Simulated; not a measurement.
# LiC, PBE: a self-consistent calculation at fixed positions

Program: an electronic-structure code (development build), plane waves with its own PAW datasets. The cell is a known structure type with other elements put in, at an estimated volume. It was generated, and needn't be a real material.

## Input

Lengths are in Å, energies in eV and positions fractional. Keys for the starting density, mixing and convergence are left out.

```yaml
crystal:
  lattice:
    - [0.0, 1.926259, 1.926259]
    - [1.926259, 0.0, 1.926259]
    - [1.926259, 1.926259, 0.0]
  atoms:
    - { symbol: Li, position: [0.0, 0.0, 0.0] }
    - { symbol: C, position: [0.5, 0.5, 0.5] }
kpoints:
  mp_grid: { grid: [8, 8, 8], shift: [0.0, 0.0, 0.0] }
magnetization:
  spin_polarized: false
scf:
  occupations: { method: fermi_dirac }
  lower_state_search: "off"
hamiltonian:
  pseudopotentials: { kind: paw }
  xc: pbe
basis:
  ecutwfc: 420
```

## Result

- Free energy: -451.2779 eV per cell, -225.6390 eV per atom (its zero depends on the PAW datasets)
- Energy extrapolated to zero smearing: -451.2671 eV per cell
- Valence electrons: 7
- k-points at the start of the run: 29
- Spin: not polarised

Electrons near each atom are the smooth valence density's integral over a sphere (radii in Å: Li 1.40, C 1.06). The spheres may overlap, only waves up to 11 Å⁻¹ are summed, and the values aren't ionic charges.

| Atom | Electrons |
|---|---|
| Li 1 | 4.87 |
| C 2 | 3.39 |

Long-wave Fourier components of the smooth valence density, as its integral over the cell times exp(-iG·r), in electrons:

| h k l | d, Å | Re | Im |
|---|---|---|---|
| 0 0 1 | 2.224 | 0.19 | 0.00 |
| 0 1 0 | 2.224 | 0.19 | 0.00 |
| 1 0 0 | 2.224 | 0.19 | 0.00 |
| 1 1 1 | 2.224 | 0.19 | 0.00 |
| 0 1 1 | 1.926 | 2.45 | 0.00 |
| 1 0 1 | 1.926 | 2.45 | 0.00 |
| 1 1 0 | 1.926 | 2.45 | 0.00 |
| 0 1 -1 | 1.362 | 1.39 | 0.00 |
| 1 0 -1 | 1.362 | 1.39 | 0.00 |
| 1 1 2 | 1.362 | 1.39 | 0.00 |
| 1 2 1 | 1.362 | 1.39 | 0.00 |
| 1 -1 0 | 1.362 | 1.39 | 0.00 |
| 2 1 1 | 1.362 | 1.39 | 0.00 |
| 0 1 2 | 1.162 | 0.82 | 0.00 |

This state isn't known to be the ground state.
